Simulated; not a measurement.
# Na2C4Pt2N4, r2SCAN: a self-consistent calculation at fixed positions

Program: an electronic-structure code (development build), plane waves with its own PAW datasets. The cell is a known structure type with other elements put in, at an estimated volume. It was generated, and needn't be a real material.

## Input

Lengths are in Å, energies in eV and positions fractional. Keys for the starting density, mixing and convergence are left out.

```yaml
crystal:
  lattice:
    - [0.0, 3.655378, 0.0]
    - [3.237621, -1.827689, 0.0]
    - [0.611355, 0.0, -17.079681]
  atoms:
    - { symbol: Na, position: [0.9611, 0.0, 0.25] }
    - { symbol: Na, position: [0.0389, 0.0, 0.75] }
    - { symbol: C, position: [0.8008, 0.3862, 0.8911] }
    - { symbol: C, position: [0.4146, 0.6138, 0.6089] }
    - { symbol: C, position: [0.1992, 0.6138, 0.1089] }
    - { symbol: C, position: [0.5854, 0.3862, 0.3911] }
    - { symbol: Pt, position: [0.5, 0.5, 0.5] }
    - { symbol: Pt, position: [0.0, 0.5, 0.0] }
    - { symbol: "N", position: [0.693, 0.3216, 0.8282] }
    - { symbol: "N", position: [0.3714, 0.6784, 0.6718] }
    - { symbol: "N", position: [0.307, 0.6784, 0.1718] }
    - { symbol: "N", position: [0.6286, 0.3216, 0.3282] }
kpoints:
  mp_grid: { grid: [6, 6, 1], shift: [0.0, 0.0, 0.5] }
magnetization:
  spin_polarized: false
scf:
  occupations: { method: fermi_dirac, width: 0.118 }
  lower_state_search: "off"
hamiltonian:
  pseudopotentials: { kind: paw }
  xc: r2scan
total_charge: -1
basis:
  ecutwfc: 500
```

## Result

- Free energy: -30592.0712 eV per cell, -2549.3393 eV per atom (its zero depends on the PAW datasets)
- Energy extrapolated to zero smearing: -30592.0048 eV per cell
- Valence electrons: 91
- k-points at the start of the run: 13
- Spin: not polarised

Electrons near each atom are the smooth valence density's integral over a sphere (radii in Å: Na 1.40, C 1.06, Pt 1.40, N 1.02). The spheres may overlap, only waves up to 11 Å⁻¹ are summed, and the values aren't ionic charges.

| Atom | Electrons |
|---|---|
| Na 1 | 8.30 |
| Na 2 | 8.30 |
| C 3 | 4.82 |
| C 4 | 4.82 |
| C 5 | 4.82 |
| C 6 | 4.82 |
| Pt 7 | 17.13 |
| Pt 8 | 17.13 |
| N 9 | 5.46 |
| N 10 | 5.46 |
| N 11 | 5.46 |
| N 12 | 5.46 |

Long-wave Fourier components of the smooth valence density, as its integral over the cell times exp(-iG·r), in electrons:

| h k l | d, Å | Re | Im |
|---|---|---|---|
| 0 0 2 | 8.540 | 9.11 | 0.00 |
| 0 0 4 | 4.270 | 25.6 | 0.00 |
| 0 1 0 | 3.236 | -23.1 | 0.00 |
| 1 0 0 | 3.183 | 3.09 | 0.00 |
| 1 -1 0 | 3.183 | 3.09 | 0.00 |
| 1 0 1 | 3.139 | 28.7 | 0.00 |
| 1 -1 -1 | 3.139 | -28.7 | 0.00 |
| 1 0 -1 | 3.119 | 27.2 | 0.00 |
| 1 -1 1 | 3.119 | -27.2 | 0.00 |
| 0 1 2 | 3.062 | -17.2 | 0.00 |
| 1 0 2 | 3.000 | -25.2 | 0.00 |
| 1 -1 -2 | 3.000 | -25.2 | 0.00 |
| 0 1 -2 | 2.990 | -48.9 | 0.00 |
| 1 0 -2 | 2.965 | 6.33 | 0.00 |

This state isn't known to be the ground state.
